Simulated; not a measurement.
# Mn6Si6, a composed functional: a self-consistent calculation at fixed positions

Program: an electronic-structure code (development build), plane waves with its own PAW datasets. The cell is a crystal's, with a point defect. It was generated, and needn't be a real material.

## Input

Lengths are in Å, energies in eV and positions fractional. Keys for the starting density, mixing and convergence are left out.

```yaml
crystal:
  lattice:
    - [2.424129, 4.373153, -0.034604]
    - [-2.488784, 4.410482, -0.012384]
    - [-0.03502, -0.042756, 7.983479]
  atoms:
    - { symbol: Mn, position: [0.517507, 0.503688, 0.243275] }
    - { symbol: Mn, position: [0.502083, 0.021735, 0.220109] }
    - { symbol: Mn, position: [0.030037, 0.47596, 0.246593] }
    - { symbol: Mn, position: [0.996362, 0.487683, 0.757165] }
    - { symbol: Mn, position: [0.518749, 0.996445, 0.746826] }
    - { symbol: Mn, position: [0.525084, 0.492215, 0.767489] }
    - { symbol: Si, position: [0.368662, 0.318428, 0.512216] }
    - { symbol: Si, position: [0.706558, 0.634907, 0.472695] }
    - { symbol: Si, position: [0.048659, 0.949036, 0.158976] }
    - { symbol: Si, position: [0.977272, 0.058295, 0.830306] }
    - { symbol: Si, position: [0.318058, 0.324521, 0.003788] }
    - { symbol: Si, position: [0.70449, 0.653369, 0.993739] }
kpoints:
  mp_grid: { grid: [4, 4, 3], shift: [0.0, 0.0, 0.5] }
magnetization:
  spin_polarized: false
scf:
  occupations: { method: fermi_dirac, width: 0.0671 }
  lower_state_search: "off"
hamiltonian:
  pseudopotentials: { kind: paw }
  xc: { exchange: r2scan, correlation: pbe }
basis:
  ecutwfc: 500
```

## Result

- Free energy: -27251.3500 eV per cell, -2270.9458 eV per atom (its zero depends on the PAW datasets)
- Energy extrapolated to zero smearing: -27251.2392 eV per cell
- Valence electrons: 114
- k-points at the start of the run: 26
- Spin: not polarised

Electrons near each atom are the smooth valence density's integral over a sphere (radii in Å: Mn 1.40, Si 1.40). The spheres may overlap, only waves up to 11 Å⁻¹ are summed, and the values aren't ionic charges.

| Atom | Electrons |
|---|---|
| Mn 1 | 15.05 |
| Mn 2 | 15.17 |
| Mn 3 | 15.22 |
| Mn 4 | 15.21 |
| Mn 5 | 14.98 |
| Mn 6 | 15.10 |
| Si 7 | 3.40 |
| Si 8 | 3.47 |
| Si 9 | 3.43 |
| Si 10 | 3.58 |
| Si 11 | 3.90 |
| Si 12 | 3.83 |

Long-wave Fourier components of the smooth valence density, as its integral over the cell times exp(-iG·r), in electrons:

| h k l | d, Å | Re | Im |
|---|---|---|---|
| 0 0 1 | 7.983 | 8.93 | 0.01 |
| 1 1 0 | 4.391 | -25.3 | -1.04 |
| 0 1 0 | 4.315 | -25.1 | -5.17 |
| 1 0 0 | 4.260 | -23.9 | 3.12 |
| 0 0 2 | 3.991 | -65.4 | -2.42 |
| 1 1 -1 | 3.865 | -1.80 | -0.18 |
| 1 1 1 | 3.830 | 2.26 | -0.39 |
| 0 1 1 | 3.800 | 0.65 | 0.15 |
| 0 1 -1 | 3.792 | 1.64 | -0.77 |
| 1 0 -1 | 3.779 | 3.89 | -0.55 |
| 1 0 1 | 3.738 | -5.53 | 0.13 |
| 1 1 -2 | 2.970 | 15.4 | -3.96 |
| 1 1 2 | 2.938 | 18.7 | 5.85 |
| 0 1 2 | 2.934 | 17.8 | -2.86 |

This state isn't known to be the ground state.
